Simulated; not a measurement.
# BH3, B3LYP: a self-consistent calculation at fixed positions

Program: an electronic-structure code (development build), plane waves with its own PAW datasets. The system is an isolated atom, molecule or cluster in a periodic box.

## Input

Lengths are in Å, energies in eV and positions fractional. Keys for the starting density, mixing and convergence are left out.

```yaml
crystal:
  lattice:
    - [9.01694, 0.0, 0.0]
    - [0.0, 7.651768, 0.0]
    - [0.0, 0.0, 8.728021]
  atoms:
    - { symbol: B, position: [0.500671389, 0.496121232, 0.533450619] }
    - { symbol: H, position: [0.390435414, 0.482611042, 0.589870156] }
    - { symbol: H, position: [0.509593654, 0.539905946, 0.403359791] }
    - { symbol: H, position: [0.609564586, 0.460094054, 0.596640209] }
kpoints:
  mp_grid: { grid: [1, 1, 1], shift: [0, 0, 0] }
magnetization:
  spin_polarized: false
scf:
  occupations: { method: gaussian, width: 0.1192 }
hamiltonian:
  pseudopotentials: { kind: paw }
  xc: b3lyp
basis:
  ecutwfc: 420
```

## Result

- Free energy: -204.4068 eV per cell, -51.1017 eV per atom (its zero depends on the PAW datasets)
- Valence electrons: 6
- k-points at the start of the run: 1
- Spin: not polarised

Electrons near each atom are the smooth valence density's integral over a sphere (radii in Å: B 1.15, H 0.66). The spheres may overlap, only waves up to 11 Å⁻¹ are summed, and the values aren't ionic charges.

| Atom | Electrons |
|---|---|
| B 1 | 3.26 |
| H 2 | 0.87 |
| H 3 | 0.81 |
| H 4 | 0.83 |

Long-wave Fourier components of the smooth valence density, as its integral over the cell times exp(-iG·r), in electrons:

| h k l | d, Å | Re | Im |
|---|---|---|---|
| 1 0 0 | 9.017 | -5.13 | 0.07 |
| 0 0 1 | 8.728 | -5.00 | 1.06 |
| 0 1 0 | 7.652 | -5.46 | -0.17 |
| 1 0 1 | 6.271 | 4.30 | -0.80 |
| 1 0 -1 | 6.271 | 4.28 | 0.71 |
| 1 1 0 | 5.834 | 4.76 | 0.04 |
| 1 -1 0 | 5.834 | 4.60 | -0.14 |
| 0 1 1 | 5.754 | 4.94 | -0.84 |
| 0 1 -1 | 5.754 | 4.18 | 1.11 |
| 1 1 1 | 4.850 | -4.33 | 0.72 |
| 1 1 -1 | 4.850 | -3.65 | -0.80 |
| 1 -1 1 | 4.850 | -3.55 | 0.74 |
| 1 -1 -1 | 4.850 | -4.17 | -0.55 |
| 2 0 0 | 4.508 | 3.14 | -0.12 |

This state isn't known to be the ground state.
